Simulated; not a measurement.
# ScF3, PBEsol: a self-consistent calculation at fixed positions

Program: an electronic-structure code (development build), plane waves with its own PAW datasets. The cell is strained, with displaced atoms. It was generated, and needn't be a real material.

## Input

Lengths are in Å, energies in eV and positions fractional. Keys for the starting density, mixing and convergence are left out.

```yaml
crystal:
  lattice:
    - [3.999411, -0.016311, 0.035676]
    - [-0.016311, 4.030849, -0.03606]
    - [0.035676, -0.03606, 4.036501]
  atoms:
    - { symbol: Sc, position: [0.012793, 0.018775, 0.979918] }
    - { symbol: F, position: [0.53007, 0.967637, 0.979339] }
    - { symbol: F, position: [0.029995, 0.478922, 0.996349] }
    - { symbol: F, position: [0.012165, 0.024048, 0.502626] }
kpoints:
  mp_grid: { grid: [5, 5, 5], shift: [0.0, 0.0, 0.5] }
magnetization:
  spin_polarized: false
scf:
  occupations: { method: fermi_dirac, width: 0.0316 }
  lower_state_search: "off"
hamiltonian:
  pseudopotentials: { kind: paw }
  xc: pbesol
basis:
  ecutwfc: 420
```

## Result

- Free energy: -4519.9911 eV per cell, -1129.9978 eV per atom (its zero depends on the PAW datasets)
- Energy extrapolated to zero smearing: -4519.9911 eV per cell
- Valence electrons: 32
- k-points at the start of the run: 63
- Spin: not polarised

Electrons near each atom are the smooth valence density's integral over a sphere (radii in Å: Sc 1.40, F 0.96). The spheres may overlap, only waves up to 11 Å⁻¹ are summed, and the values aren't ionic charges.

| Atom | Electrons |
|---|---|
| Sc 1 | 10.37 |
| F 2 | 6.74 |
| F 3 | 6.75 |
| F 4 | 6.74 |

Long-wave Fourier components of the smooth valence density, as its integral over the cell times exp(-iG·r), in electrons:

| h k l | d, Å | Re | Im |
|---|---|---|---|
| 0 0 1 | 4.035 | 13.6 | 2.01 |
| 0 1 0 | 4.030 | 13.6 | -1.41 |
| 1 0 0 | 3.999 | 13.6 | -1.06 |
| 0 1 -1 | 2.877 | 0.53 | -0.97 |
| 1 0 1 | 2.866 | 0.59 | 0.23 |
| 1 -1 0 | 2.850 | 1.31 | 4.40 |
| 1 1 0 | 2.828 | 0.37 | -2.17 |
| 0 1 1 | 2.827 | 0.47 | 1.85 |
| 1 0 -1 | 2.816 | 0.65 | -0.35 |
| 1 -1 1 | 2.356 | -8.70 | 3.16 |
| 1 1 1 | 2.316 | -8.73 | 0.25 |
| 1 1 -1 | 2.316 | -9.01 | 0.27 |
| 1 -1 -1 | 2.301 | -7.97 | 2.99 |
| 0 0 2 | 2.018 | 16.0 | 2.11 |

This state isn't known to be the ground state.
